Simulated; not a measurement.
# CuCoP2O6, PBE +U: a self-consistent calculation at fixed positions

Program: an electronic-structure code (development build), plane waves with its own PAW datasets. The cell is a crystal's, with a point defect. It was generated, and needn't be a real material.

## Input

Lengths are in Å, energies in eV and positions fractional. Keys for the starting density, mixing and convergence are left out.

```yaml
crystal:
  lattice:
    - [1.57145, -4.072231, 0.056928]
    - [2.741795, 2.120176, 4.171996]
    - [-2.541688, -2.15917, 4.080627]
  atoms:
    - { symbol: Cu, position: [0.688873, 0.908072, 0.522065], spin: 1.0 }
    - { symbol: Co, position: [0.721803, 0.28044, 0.927181], spin: -3.0 }
    - { symbol: P, position: [0.332073, 0.394334, 0.396866] }
    - { symbol: P, position: [0.097335, 0.798485, 0.007331] }
    - { symbol: O, position: [0.060742, 0.240535, 0.570142] }
    - { symbol: O, position: [0.441956, 0.230292, 0.262303] }
    - { symbol: O, position: [0.575336, 0.543095, 0.559041] }
    - { symbol: O, position: [0.238165, 0.521943, 0.162918] }
    - { symbol: O, position: [0.455814, 0.01509, 0.806073] }
    - { symbol: O, position: [0.928867, 0.955378, 0.14894] }
kpoints:
  mp_grid: { grid: [4, 4, 4], shift: [0.0, 0.0, 0.0] }
magnetization:
  spin_polarized: true
scf:
  occupations: { method: fermi_dirac }
hamiltonian:
  pseudopotentials: { kind: paw }
  xc: pbe
  hubbard:
    projectors: all-electron-ortho-atomic
    sites:
      - { species: Co, l: d, u_eff: 6.81 }
      - { species: Cu, l: d, u_eff: 4.54 }
      - { species: O, l: p, u_eff: 6.27 }
basis:
  ecutwfc: 420
```

## Result

- Free energy: -16644.7443 eV per cell, -1664.4744 eV per atom (its zero depends on the PAW datasets)
- Energy extrapolated to zero smearing: -16644.7348 eV per cell
- Valence electrons: 82
- k-points at the start of the run: 36
- Spin: collinear
- Total spin moment of the cell: about -2.0 μB

Electrons near each atom are the smooth valence density's integral over a sphere (radii in Å: Cu 1.40, Co 1.39, P 1.39, O 0.95). The spheres may overlap, only waves up to 11 Å⁻¹ are summed, and the values aren't ionic charges. The spin moments are the program's own, from other spheres that don't overlap.

| Atom | Electrons | Spin moment, μB |
|---|---|---|
| Cu 1 | 18.76 | 0.74 |
| Co 2 | 16.26 | -2.53 |
| P 3 | 11.84 | 0.00 |
| P 4 | 6.93 | 0.00 |
| O 5 | 6.20 | 0.01 |
| O 6 | 6.31 | -0.01 |
| O 7 | 5.81 | 0.05 |
| O 8 | 6.08 | 0.00 |
| O 9 | 5.85 | 0.03 |
| O 10 | 6.08 | 0.02 |

Long-wave Fourier components of the smooth valence density, as its integral over the cell times exp(-iG·r), in electrons:

| h k l | d, Å | Re | Im |
|---|---|---|---|
| 0 1 0 | 5.188 | 10.9 | -12.1 |
| 0 0 1 | 4.994 | -5.26 | 1.89 |
| 1 0 0 | 4.151 | -12.2 | 19.2 |
| 0 1 1 | 4.123 | -4.32 | -7.50 |
| 1 0 1 | 3.701 | -4.21 | -8.78 |
| 1 -1 0 | 3.667 | -0.64 | 11.5 |
| 0 1 -1 | 3.233 | -9.57 | -16.1 |
| 1 -1 1 | 3.046 | -19.7 | -31.6 |
| 1 1 1 | 2.981 | 36.8 | 1.63 |
| 1 1 0 | 2.936 | 0.14 | 13.7 |
| 1 -1 -1 | 2.873 | -19.7 | -9.11 |
| 1 0 -1 | 2.849 | 16.7 | 0.33 |
| 0 2 0 | 2.594 | 0.79 | 14.8 |
| 0 2 1 | 2.566 | -11.0 | -8.70 |

This state isn't known to be the ground state.
